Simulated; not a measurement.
# Ni3S2, a composed functional: a self-consistent calculation at fixed positions

Program: an electronic-structure code (development build), plane waves with its own PAW datasets. The cell matches entry 9007640 of the Crystallography Open Database, at 1.033 times its volume per atom.

## Input

Lengths are in Å, energies in eV and positions fractional. Keys for the starting density, mixing and convergence are left out.

```yaml
crystal:
  lattice:
    - [4.116468, 0.0, 0.0]
    - [0.038872, 4.116286, 0.0]
    - [0.038872, 0.038498, 4.116104]
  atoms:
    - { symbol: Ni, position: [0.5, 0.2449, 0.7551] }
    - { symbol: Ni, position: [0.7551, 0.5, 0.2449] }
    - { symbol: Ni, position: [0.2449, 0.7551, 0.5] }
    - { symbol: S, position: [0.2521, 0.2521, 0.2521] }
    - { symbol: S, position: [0.7479, 0.7479, 0.7479] }
kpoints:
  mp_grid: { grid: [5, 5, 5], shift: [0.5, 0.5, 0.5] }
magnetization:
  spin_polarized: false
scf:
  occupations: { method: fermi_dirac, width: 0.0183 }
  lower_state_search: "off"
hamiltonian:
  pseudopotentials: { kind: paw }
  xc: { exchange: slater, correlation: pbe }
basis:
  ecutwfc: 420
```

## Result

- Free energy: -18937.2493 eV per cell, -3787.4499 eV per atom (its zero depends on the PAW datasets)
- Energy extrapolated to zero smearing: -18937.2471 eV per cell
- Valence electrons: 66
- k-points at the start of the run: 19
- Spin: not polarised

Electrons near each atom are the smooth valence density's integral over a sphere (radii in Å: Ni 1.38, S 1.32). The spheres may overlap, only waves up to 11 Å⁻¹ are summed, and the values aren't ionic charges.

| Atom | Electrons |
|---|---|
| Ni 1 | 17.97 |
| Ni 2 | 17.97 |
| Ni 3 | 17.97 |
| S 4 | 5.49 |
| S 5 | 5.49 |

Long-wave Fourier components of the smooth valence density, as its integral over the cell times exp(-iG·r), in electrons:

| h k l | d, Å | Re | Im |
|---|---|---|---|
| 0 0 1 | 4.116 | -14.4 | 0.00 |
| 0 1 0 | 4.116 | -14.4 | 0.00 |
| 1 0 0 | 4.116 | -14.4 | 0.00 |
| 1 1 0 | 2.924 | 7.78 | 0.00 |
| 0 1 1 | 2.924 | 7.78 | 0.00 |
| 1 0 1 | 2.924 | 7.78 | 0.00 |
| 0 1 -1 | 2.897 | -9.48 | -27.4 |
| 1 0 -1 | 2.897 | -9.48 | 27.4 |
| 1 -1 0 | 2.897 | -9.48 | -27.4 |
| 1 1 1 | 2.399 | -35.7 | 0.00 |
| 1 1 -1 | 2.369 | 11.7 | 0.00 |
| 1 -1 -1 | 2.369 | 11.7 | 0.00 |
| 1 -1 1 | 2.369 | 11.7 | 0.00 |
| 0 0 2 | 2.058 | -12.4 | 0.00 |

This state isn't known to be the ground state.
